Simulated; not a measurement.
# Mg2ZnTe4, PBE: a self-consistent calculation at fixed positions

Program: an electronic-structure code (development build), plane waves with its own PAW datasets. The cell is a known structure type with other elements put in, at an estimated volume. It was generated, and needn't be a real material.

## Input

Lengths are in Å, energies in eV and positions fractional. Keys for the starting density, mixing and convergence are left out.

```yaml
crystal:
  lattice:
    - [0.0, 6.031541, 0.0]
    - [6.031541, 0.0, 0.0]
    - [3.01577, 3.01577, -6.14267]
  atoms:
    - { symbol: Mg, position: [0.5, 0.5, 0.0] }
    - { symbol: Zn, position: [0.0, 0.0, 0.0] }
    - { symbol: Mg, position: [0.75, 0.25, 0.5] }
    - { symbol: Te, position: [0.375, 0.375, 0.75] }
    - { symbol: Te, position: [0.625, 0.125, 0.25] }
    - { symbol: Te, position: [0.875, 0.875, 0.75] }
    - { symbol: Te, position: [0.125, 0.625, 0.25] }
kpoints:
  mp_grid: { grid: [4, 4, 3], shift: [0.0, 0.0, 0.0] }
magnetization:
  spin_polarized: false
scf:
  occupations: { method: fermi_dirac, width: 0.033 }
  lower_state_search: "off"
hamiltonian:
  pseudopotentials: { kind: paw }
  xc: pbe
basis:
  ecutwfc: 420
```

## Result

- Free energy: -35088.4383 eV per cell, -5012.6340 eV per atom (its zero depends on the PAW datasets)
- Energy extrapolated to zero smearing: -35088.4219 eV per cell
- Valence electrons: 96
- k-points at the start of the run: 26
- Spin: not polarised

Electrons near each atom are the smooth valence density's integral over a sphere (radii in Å: Mg 1.40, Zn 1.40, Te 1.40). The spheres may overlap, only waves up to 11 Å⁻¹ are summed, and the values aren't ionic charges.

| Atom | Electrons |
|---|---|
| Mg 1 | 9.19 |
| Zn 2 | 11.27 |
| Mg 3 | 9.19 |
| Te 4 | 14.20 |
| Te 5 | 14.20 |
| Te 6 | 14.20 |
| Te 7 | 14.20 |

Long-wave Fourier components of the smooth valence density, as its integral over the cell times exp(-iG·r), in electrons:

| h k l | d, Å | Re | Im |
|---|---|---|---|
| 0 0 1 | 6.143 | 10.8 | 0.00 |
| 0 1 0 | 5.414 | 1.85 | -8.63 |
| 0 1 1 | 5.414 | 1.85 | 8.63 |
| 1 0 0 | 5.414 | 1.85 | 8.63 |
| 1 0 1 | 5.414 | 1.85 | -8.63 |
| 1 1 1 | 4.265 | 9.74 | 0.00 |
| 1 -1 0 | 4.265 | 9.74 | 0.00 |
| 1 1 0 | 3.503 | 24.2 | 42.5 |
| 1 1 2 | 3.503 | 24.2 | -42.6 |
| 1 -1 1 | 3.503 | 24.2 | 42.6 |
| 1 -1 -1 | 3.503 | 24.2 | -42.6 |
| 0 1 -1 | 3.388 | 1.46 | 7.41 |
| 1 0 -1 | 3.388 | 1.46 | -7.41 |
| 0 1 2 | 3.388 | 1.46 | -7.41 |

This state isn't known to be the ground state.
